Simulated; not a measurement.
# TiNa15Cl16, r2SCAN: a self-consistent calculation at fixed positions

Program: an electronic-structure code (development build), plane waves with its own PAW datasets. The cell is a crystal's, with a point defect. It was generated, and needn't be a real material.

## Input

Lengths are in Å, energies in eV and positions fractional. Keys for the starting density, mixing and convergence are left out.

```yaml
crystal:
  lattice:
    - [-5.701381, 5.701381, 5.701381]
    - [5.701381, -5.701381, 5.701381]
    - [5.701381, 5.701381, -5.701381]
  atoms:
    - { symbol: Ti, position: [0.0, 0.0, 0.0], spin: 2.0 }
    - { symbol: Na, position: [0.0, 0.25, 0.75] }
    - { symbol: Na, position: [0.0, 0.5, 0.5] }
    - { symbol: Na, position: [0.0, 0.75, 0.25] }
    - { symbol: Na, position: [0.25, 0.0, 0.75] }
    - { symbol: Na, position: [0.25, 0.25, 0.5] }
    - { symbol: Na, position: [0.25, 0.5, 0.25] }
    - { symbol: Na, position: [0.25, 0.75, 0.0] }
    - { symbol: Na, position: [0.5, 0.0, 0.5] }
    - { symbol: Na, position: [0.5, 0.25, 0.25] }
    - { symbol: Na, position: [0.5, 0.5, 0.0] }
    - { symbol: Na, position: [0.5, 0.75, 0.75] }
    - { symbol: Na, position: [0.75, 0.0, 0.25] }
    - { symbol: Na, position: [0.75, 0.25, 0.0] }
    - { symbol: Na, position: [0.75, 0.5, 0.75] }
    - { symbol: Na, position: [0.75, 0.75, 0.5] }
    - { symbol: Cl, position: [0.5, 0.5, 0.5] }
    - { symbol: Cl, position: [0.5, 0.75, 0.25] }
    - { symbol: Cl, position: [0.5, 0.0, 0.0] }
    - { symbol: Cl, position: [0.5, 0.25, 0.75] }
    - { symbol: Cl, position: [0.75, 0.5, 0.25] }
    - { symbol: Cl, position: [0.75, 0.75, 0.0] }
    - { symbol: Cl, position: [0.75, 0.0, 0.75] }
    - { symbol: Cl, position: [0.75, 0.25, 0.5] }
    - { symbol: Cl, position: [0.0, 0.5, 0.0] }
    - { symbol: Cl, position: [0.0, 0.75, 0.75] }
    - { symbol: Cl, position: [0.0, 0.0, 0.5] }
    - { symbol: Cl, position: [0.0, 0.25, 0.25] }
    - { symbol: Cl, position: [0.25, 0.5, 0.75] }
    - { symbol: Cl, position: [0.25, 0.75, 0.5] }
    - { symbol: Cl, position: [0.25, 0.0, 0.25] }
    - { symbol: Cl, position: [0.25, 0.25, 0.0] }
kpoints:
  mp_grid: { grid: [3, 3, 3], shift: [0.5, 0.5, 0.5] }
magnetization:
  spin_polarized: true
scf:
  occupations: { method: fermi_dirac, width: 0.0223 }
hamiltonian:
  pseudopotentials: { kind: paw }
  xc: r2scan
basis:
  ecutwfc: 500
total_charge: 1
```

## Result

- Free energy: -42238.7178 eV per cell, -1319.9599 eV per atom (its zero depends on the PAW datasets)
- Energy extrapolated to zero smearing: -42238.7178 eV per cell
- Valence electrons: 258
- k-points at the start of the run: 14 (the crystal's symmetry wasn't imposed)
- Spin: collinear

Electrons near each atom are the smooth valence density's integral over a sphere (radii in Å: Ti 1.40, Na 1.40, Cl 1.28). The spheres may overlap, only waves up to 11 Å⁻¹ are summed, and the values aren't ionic charges. The spin moments are the program's own, from other spheres that don't overlap.

| Atom | Electrons | Spin moment, μB |
|---|---|---|
| Ti 1 | 10.31 | 1.73 |
| Na 2 | 8.22 | 0.00 |
| Na 3 | 8.21 | 0.00 |
| Na 4 | 8.22 | 0.00 |
| Na 5 | 8.22 | 0.00 |
| Na 6 | 8.22 | 0.00 |
| Na 7 | 8.22 | 0.00 |
| Na 8 | 8.22 | 0.00 |
| Na 9 | 8.21 | 0.00 |
| Na 10 | 8.22 | 0.00 |
| Na 11 | 8.21 | 0.00 |
| Na 12 | 8.22 | 0.00 |
| Na 13 | 8.22 | 0.00 |
| Na 14 | 8.22 | 0.00 |
| Na 15 | 8.22 | 0.00 |
| Na 16 | 8.22 | 0.00 |
| Cl 17 | 6.24 | 0.00 |
| Cl 18 | 6.24 | 0.00 |
| Cl 19 | 6.24 | 0.00 |
| Cl 20 | 6.24 | 0.00 |
| Cl 21 | 6.24 | 0.00 |
| Cl 22 | 6.23 | 0.00 |
| Cl 23 | 6.23 | 0.00 |
| Cl 24 | 6.24 | 0.00 |
| Cl 25 | 6.24 | 0.00 |
| Cl 26 | 6.23 | 0.00 |
| Cl 27 | 6.24 | 0.00 |
| Cl 28 | 6.23 | 0.00 |
| Cl 29 | 6.24 | 0.00 |
| Cl 30 | 6.24 | 0.00 |
| Cl 31 | 6.23 | 0.00 |
| Cl 32 | 6.23 | 0.00 |

Long-wave Fourier components of the smooth valence density, as its integral over the cell times exp(-iG·r), in electrons:

| h k l | d, Å | Re | Im |
|---|---|---|---|
| 1 0 0 | 8.063 | 2.29 | 0.00 |
| 0 0 1 | 8.063 | 2.30 | 0.00 |
| 0 1 0 | 8.063 | 2.29 | 0.00 |
| 0 1 -1 | 8.063 | 2.30 | 0.00 |
| 1 0 -1 | 8.063 | 2.30 | 0.00 |
| 1 -1 0 | 8.063 | 2.29 | 0.00 |
| 1 1 -1 | 5.701 | 1.80 | 0.00 |
| 1 -1 1 | 5.701 | 1.80 | 0.00 |
| 1 -1 -1 | 5.701 | 1.80 | 0.00 |
| 0 1 1 | 4.655 | 1.76 | 0.00 |
| 0 1 -2 | 4.655 | 1.78 | 0.00 |
| 0 2 -1 | 4.655 | 1.76 | 0.00 |
| 1 0 1 | 4.655 | 1.76 | 0.00 |
| 1 0 -2 | 4.655 | 1.78 | 0.00 |

This state isn't known to be the ground state.
